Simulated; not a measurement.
# Cl8Zr4, PBE: a self-consistent calculation at fixed positions

Program: an electronic-structure code (development build), plane waves with its own PAW datasets. The cell is strained, with displaced atoms. It was generated, and needn't be a real material.

## Input

Lengths are in Å, energies in eV and positions fractional. Keys for the starting density, mixing and convergence are left out.

```yaml
crystal:
  lattice:
    - [5.024949, 2.93445, -0.016893]
    - [-3.335568, 5.843962, 0.063375]
    - [-1.71778, 1.015018, 6.505693]
  atoms:
    - { symbol: Cl, position: [0.229971, 0.19368, 0.246468] }
    - { symbol: Cl, position: [0.19759, 0.688801, 0.241218] }
    - { symbol: Cl, position: [0.688734, 0.435447, 0.26069] }
    - { symbol: Cl, position: [0.688871, 0.916389, 0.271635] }
    - { symbol: Zr, position: [0.005438, 0.998587, 0.997818] }
    - { symbol: Zr, position: [0.996566, 0.49518, 0.999418] }
    - { symbol: Zr, position: [0.504679, 0.222433, 0.006657] }
    - { symbol: Zr, position: [0.493226, 0.743503, 0.00715] }
    - { symbol: Cl, position: [0.119643, 0.322395, 0.764378] }
    - { symbol: Cl, position: [0.10564, 0.847463, 0.726006] }
    - { symbol: Cl, position: [0.632584, 0.048975, 0.713667] }
    - { symbol: Cl, position: [0.599502, 0.592606, 0.723906] }
kpoints:
  mp_grid: { grid: [3, 3, 3], shift: [0.0, 0.5, 0.5] }
magnetization:
  spin_polarized: false
scf:
  occupations: { method: fermi_dirac }
  lower_state_search: "off"
hamiltonian:
  pseudopotentials: { kind: paw }
  xc: pbe
basis:
  ecutwfc: 420
```

## Result

- Free energy: -25389.8564 eV per cell, -2115.8214 eV per atom (its zero depends on the PAW datasets)
- Energy extrapolated to zero smearing: -25389.8528 eV per cell
- Valence electrons: 104
- k-points at the start of the run: 14
- Spin: not polarised

Electrons near each atom are the smooth valence density's integral over a sphere (radii in Å: Cl 1.28, Zr 1.40). The spheres may overlap, only waves up to 11 Å⁻¹ are summed, and the values aren't ionic charges.

| Atom | Electrons |
|---|---|
| Cl 1 | 6.38 |
| Cl 2 | 6.41 |
| Cl 3 | 6.32 |
| Cl 4 | 6.33 |
| Zr 5 | 10.23 |
| Zr 6 | 10.19 |
| Zr 7 | 10.17 |
| Zr 8 | 10.21 |
| Cl 9 | 6.41 |
| Cl 10 | 6.30 |
| Cl 11 | 6.26 |
| Cl 12 | 6.26 |

Long-wave Fourier components of the smooth valence density, as its integral over the cell times exp(-iG·r), in electrons:

| h k l | d, Å | Re | Im |
|---|---|---|---|
| 0 0 1 | 6.486 | 36.7 | -0.89 |
| 0 1 0 | 6.483 | 2.37 | 1.52 |
| 1 0 0 | 5.750 | -1.56 | -0.55 |
| 0 1 1 | 5.359 | -0.68 | 0.48 |
| 1 0 -1 | 4.674 | 2.32 | -5.56 |
| 1 1 0 | 4.414 | -1.73 | -0.68 |
| 1 -1 0 | 4.197 | 0.66 | 1.03 |
| 1 -1 -1 | 4.098 | 1.30 | -1.34 |
| 0 1 -1 | 4.072 | 0.10 | -2.79 |
| 1 0 1 | 4.008 | 1.12 | -0.12 |
| 1 1 1 | 3.764 | -0.06 | -0.41 |
| 1 1 -1 | 3.544 | -1.75 | -2.04 |
| 0 1 2 | 3.272 | 2.27 | -1.91 |
| 0 2 1 | 3.271 | -1.41 | 0.51 |

This state isn't known to be the ground state.
